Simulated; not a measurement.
# DyIn, PBE +U: a self-consistent calculation at fixed positions

Program: an electronic-structure code (development build), plane waves with its own PAW datasets. The cell is a known structure type with other elements put in, then strained and with its atoms displaced. It was generated, and needn't be a real material.

## Input

Lengths are in Å, energies in eV and positions fractional. Keys for the starting density, mixing and convergence are left out.

```yaml
crystal:
  lattice:
    - [3.744873, 0.00417, -0.008635]
    - [0.00417, 3.741991, 0.004039]
    - [-0.008635, 0.004039, 3.770834]
  atoms:
    - { symbol: Dy, position: [0.99298, 0.998824, 0.001835] }
    - { symbol: In, position: [0.491155, 0.489613, 0.499833] }
kpoints:
  mp_grid: { grid: [5, 5, 5], shift: [0.5, 0.5, 0.5] }
magnetization:
  spin_polarized: true
scf:
  occupations: { method: fermi_dirac }
hamiltonian:
  pseudopotentials: { kind: paw }
  xc: pbe
  hubbard:
    projectors: all-electron-ortho-atomic
    sites: [{ species: Dy, l: f, u_eff: 3.83 }]
basis:
  ecutwfc: 420
```

## Result

- Free energy: -16203.6752 eV per cell, -8101.8376 eV per atom (its zero depends on the PAW datasets)
- Energy extrapolated to zero smearing: -16203.6302 eV per cell
- Valence electrons: 33
- k-points at the start of the run: 63
- Spin: collinear
- Total spin moment of the cell: about 4.9 μB

Electrons near each atom are the smooth valence density's integral over a sphere (radii in Å: Dy 1.40, In 1.40). The spheres may overlap, only waves up to 11 Å⁻¹ are summed, and the values aren't ionic charges. The spin moments are the program's own, from other spheres that don't overlap.

| Atom | Electrons | Spin moment, μB |
|---|---|---|
| Dy 1 | 17.80 | 4.77 |
| In 2 | 11.55 | -0.03 |

Eigenvalues of the Hubbard occupation matrices (spin up; spin down):

- Dy 1 4f: 1.00 1.00 1.00 1.00 1.00 1.00 1.00; 0.00 0.00 0.00 0.00 0.37 1.00 1.00

Long-wave Fourier components of the smooth valence density, as its integral over the cell times exp(-iG·r), in electrons:

| h k l | d, Å | Re | Im |
|---|---|---|---|
| 0 0 1 | 3.771 | 5.43 | -0.18 |
| 1 0 0 | 3.745 | 5.42 | 0.14 |
| 0 1 0 | 3.742 | 5.44 | -0.48 |
| 1 0 -1 | 2.663 | 18.1 | 1.00 |
| 0 1 1 | 2.659 | 18.1 | 0.40 |
| 0 1 -1 | 2.653 | 18.1 | 0.65 |
| 1 0 1 | 2.651 | 18.1 | 0.75 |
| 1 1 0 | 2.650 | 18.0 | 1.39 |
| 1 -1 0 | 2.644 | 18.0 | 0.35 |
| 1 1 -1 | 2.170 | 4.32 | -0.03 |
| 1 -1 -1 | 2.170 | 4.29 | 0.52 |
| 1 1 1 | 2.166 | 4.33 | -0.25 |
| 1 -1 1 | 2.160 | 4.28 | 0.28 |
| 0 0 2 | 1.885 | 12.3 | -0.18 |

This state isn't known to be the ground state. An open f shell has many self-consistent states, and a run often ends in a higher one.
